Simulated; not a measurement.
# Ga2ZnS4, r2SCAN: a self-consistent calculation at fixed positions

Program: an electronic-structure code (development build), plane waves with its own PAW datasets. The cell is a known structure type with other elements put in, then strained and with its atoms displaced. It was generated, and needn't be a real material.

## Input

Lengths are in Å, energies in eV and positions fractional. Keys for the starting density, mixing and convergence are left out.

```yaml
crystal:
  lattice:
    - [-0.034687, 5.569079, -0.012501]
    - [5.585148, -0.034687, -0.027591]
    - [2.800155, 2.778489, -5.031508]
  atoms:
    - { symbol: Ga, position: [0.49654, 0.486175, 0.017138] }
    - { symbol: Ga, position: [0.772294, 0.241787, 0.50662] }
    - { symbol: Zn, position: [0.018636, 0.027856, 0.979693] }
    - { symbol: S, position: [0.372662, 0.429284, 0.762208] }
    - { symbol: S, position: [0.58268, 0.135899, 0.263155] }
    - { symbol: S, position: [0.873874, 0.886002, 0.721903] }
    - { symbol: S, position: [0.109027, 0.58563, 0.324893] }
kpoints:
  mp_grid: { grid: [4, 4, 4], shift: [0.5, 0.5, 0.5] }
magnetization:
  spin_polarized: false
scf:
  occupations: { method: gaussian, width: 0.0145 }
  lower_state_search: "off"
hamiltonian:
  pseudopotentials: { kind: paw }
  xc: r2scan
basis:
  ecutwfc: 500
```

## Result

- Free energy: -14534.1582 eV per cell, -2076.3083 eV per atom (its zero depends on the PAW datasets)
- Energy extrapolated to zero smearing: -14534.1582 eV per cell
- Valence electrons: 62
- k-points at the start of the run: 32
- Spin: not polarised

Electrons near each atom are the smooth valence density's integral over a sphere (radii in Å: Ga 1.40, Zn 1.40, S 1.32). The spheres may overlap, only waves up to 11 Å⁻¹ are summed, and the values aren't ionic charges.

| Atom | Electrons |
|---|---|
| Ga 1 | 12.42 |
| Ga 2 | 12.34 |
| Zn 3 | 10.99 |
| S 4 | 5.39 |
| S 5 | 5.42 |
| S 6 | 5.45 |
| S 7 | 5.36 |

Long-wave Fourier components of the smooth valence density, as the integral over the cell of the density times exp(-iG·r), in electrons:

| h k l | d, Å | Re | Im |
|---|---|---|---|
| 0 0 1 | 5.011 | 7.22 | 0.97 |
| 0 1 1 | 4.899 | -2.58 | 8.99 |
| 1 0 1 | 4.877 | -4.98 | -8.62 |
| 1 0 0 | 4.858 | 0.29 | 8.70 |
| 0 1 0 | 4.858 | -1.92 | -13.7 |
| 1 -1 0 | 3.968 | 9.55 | 2.75 |
| 1 1 1 | 3.919 | 9.60 | 0.85 |
| 1 -1 -1 | 3.117 | 29.8 | -12.2 |
| 1 -1 1 | 3.105 | 25.7 | 8.32 |
| 1 1 2 | 3.103 | 24.7 | -13.2 |
| 1 1 0 | 3.072 | 25.9 | 8.39 |
| 0 1 2 | 2.880 | -0.67 | -8.79 |
| 1 0 2 | 2.871 | 4.42 | 11.4 |
| 1 0 -1 | 2.859 | -2.63 | -12.0 |

This state isn't known to be the ground state.
